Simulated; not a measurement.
# Ag5Eu, PBE: a self-consistent calculation at fixed positions

Program: an electronic-structure code (development build), plane waves with its own PAW datasets. The cell is a known structure type with other elements put in, at an estimated volume. It was generated, and needn't be a real material.

## Input

Lengths are in Å, energies in eV and positions fractional. Keys for the starting density, mixing and convergence are left out.

```yaml
crystal:
  lattice:
    - [5.650094, 0.0, 0.0]
    - [-2.825047, 4.89313, 0.0]
    - [0.0, 0.0, 4.588232]
  atoms:
    - { symbol: Ag, position: [0.5, 0.0, 0.5] }
    - { symbol: Ag, position: [0.5, 0.5, 0.5] }
    - { symbol: Ag, position: [0.0, 0.5, 0.5] }
    - { symbol: Eu, position: [0.0, 0.0, 0.0] }
    - { symbol: Ag, position: [0.3333, 0.6667, 0.0] }
    - { symbol: Ag, position: [0.6666, 0.3333, 0.0] }
kpoints:
  mp_grid: { grid: [4, 4, 4], shift: [0.0, 0.0, 0.5] }
magnetization:
  spin_polarized: false
scf:
  occupations: { method: fermi_dirac }
  lower_state_search: "off"
hamiltonian:
  pseudopotentials: { kind: paw }
  xc: pbe
basis:
  ecutwfc: 420
```

## Result

- Free energy: -46713.3866 eV per cell, -7785.5644 eV per atom (its zero depends on the PAW datasets)
- Energy extrapolated to zero smearing: -46712.8837 eV per cell
- Valence electrons: 112
- k-points at the start of the run: 14
- Spin: not polarised

Electrons near each atom are the smooth valence density's integral over a sphere (radii in Å: Ag 1.40, Eu 1.40). The spheres may overlap, only waves up to 11 Å⁻¹ are summed, and the values aren't ionic charges.

| Atom | Electrons |
|---|---|
| Ag 1 | 18.12 |
| Ag 2 | 18.12 |
| Ag 3 | 18.12 |
| Eu 4 | 14.65 |
| Ag 5 | 18.13 |
| Ag 6 | 18.13 |

Long-wave Fourier components of the smooth valence density, as its integral over the cell times exp(-iG·r), in electrons:

| h k l | d, Å | Re | Im |
|---|---|---|---|
| 0 1 0 | 4.893 | -19.1 | 0.00 |
| 1 0 0 | 4.893 | -19.1 | -0.01 |
| 1 -1 0 | 4.893 | -19.1 | -0.01 |
| 0 0 1 | 4.588 | -2.96 | 0.00 |
| 0 1 1 | 3.347 | 10.5 | 0.00 |
| 0 1 -1 | 3.347 | 10.5 | 0.00 |
| 1 0 1 | 3.347 | 10.5 | 0.00 |
| 1 0 -1 | 3.347 | 10.5 | 0.00 |
| 1 -1 1 | 3.347 | 10.5 | 0.00 |
| 1 -1 -1 | 3.347 | 10.5 | 0.00 |
| 1 1 0 | 2.825 | 21.1 | 0.01 |
| 1 -2 0 | 2.825 | 21.1 | 0.01 |
| 2 -1 0 | 2.825 | 21.1 | 0.02 |
| 0 2 0 | 2.447 | 29.0 | 0.00 |

This state isn't known to be the ground state.
